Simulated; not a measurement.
# Li2Cu, LDA: a self-consistent calculation at fixed positions

Program: an electronic-structure code (development build), plane waves with its own PAW datasets. The cell is a known structure type with other elements put in, at an estimated volume. It was generated, and needn't be a real material.

## Input

Lengths are in Å, energies in eV and positions fractional. Keys for the starting density, mixing and convergence are left out.

```yaml
crystal:
  lattice:
    - [0.0, 2.775903, 0.0]
    - [2.775903, 0.0, 0.0]
    - [1.387952, 1.387952, -4.875369]
  atoms:
    - { symbol: Li, position: [0.34, 0.34, 0.32] }
    - { symbol: Li, position: [0.66, 0.66, 0.68] }
    - { symbol: Cu, position: [0.0, 0.0, 0.0] }
kpoints:
  mp_grid: { grid: [7, 7, 4], shift: [0.5, 0.5, 0.0] }
magnetization:
  spin_polarized: false
scf:
  occupations: { method: fermi_dirac }
  lower_state_search: "off"
hamiltonian:
  pseudopotentials: { kind: paw }
  xc: lda
basis:
  ecutwfc: 420
```

## Result

- Free energy: -6958.8637 eV per cell, -2319.6212 eV per atom (its zero depends on the PAW datasets)
- Energy extrapolated to zero smearing: -6958.8439 eV per cell
- Valence electrons: 25
- k-points at the start of the run: 60
- Spin: not polarised

Electrons near each atom are the smooth valence density's integral over a sphere (radii in Å: Li 1.40, Cu 1.40). The spheres may overlap, only waves up to 11 Å⁻¹ are summed, and the values aren't ionic charges.

| Atom | Electrons |
|---|---|
| Li 1 | 3.04 |
| Li 2 | 3.04 |
| Cu 3 | 18.51 |

Long-wave Fourier components of the smooth valence density, as its integral over the cell times exp(-iG·r), in electrons:

| h k l | d, Å | Re | Im |
|---|---|---|---|
| 0 0 1 | 4.875 | 15.0 | 0.00 |
| 0 1 0 | 2.670 | 11.9 | 0.00 |
| 1 0 0 | 2.670 | 11.9 | 0.00 |
| 0 1 1 | 2.670 | 11.9 | 0.00 |
| 1 0 1 | 2.670 | 11.9 | 0.00 |
| 0 0 2 | 2.438 | 10.8 | 0.00 |
| 0 1 -1 | 2.111 | 14.8 | 0.00 |
| 1 0 -1 | 2.111 | 14.8 | 0.00 |
| 0 1 2 | 2.111 | 14.8 | 0.00 |
| 1 0 2 | 2.111 | 14.8 | 0.00 |
| 1 1 1 | 1.963 | 14.1 | 0.00 |
| 1 -1 0 | 1.963 | 14.1 | 0.00 |
| 1 1 0 | 1.821 | 9.27 | 0.00 |
| 1 1 2 | 1.821 | 9.27 | 0.00 |

This state isn't known to be the ground state.
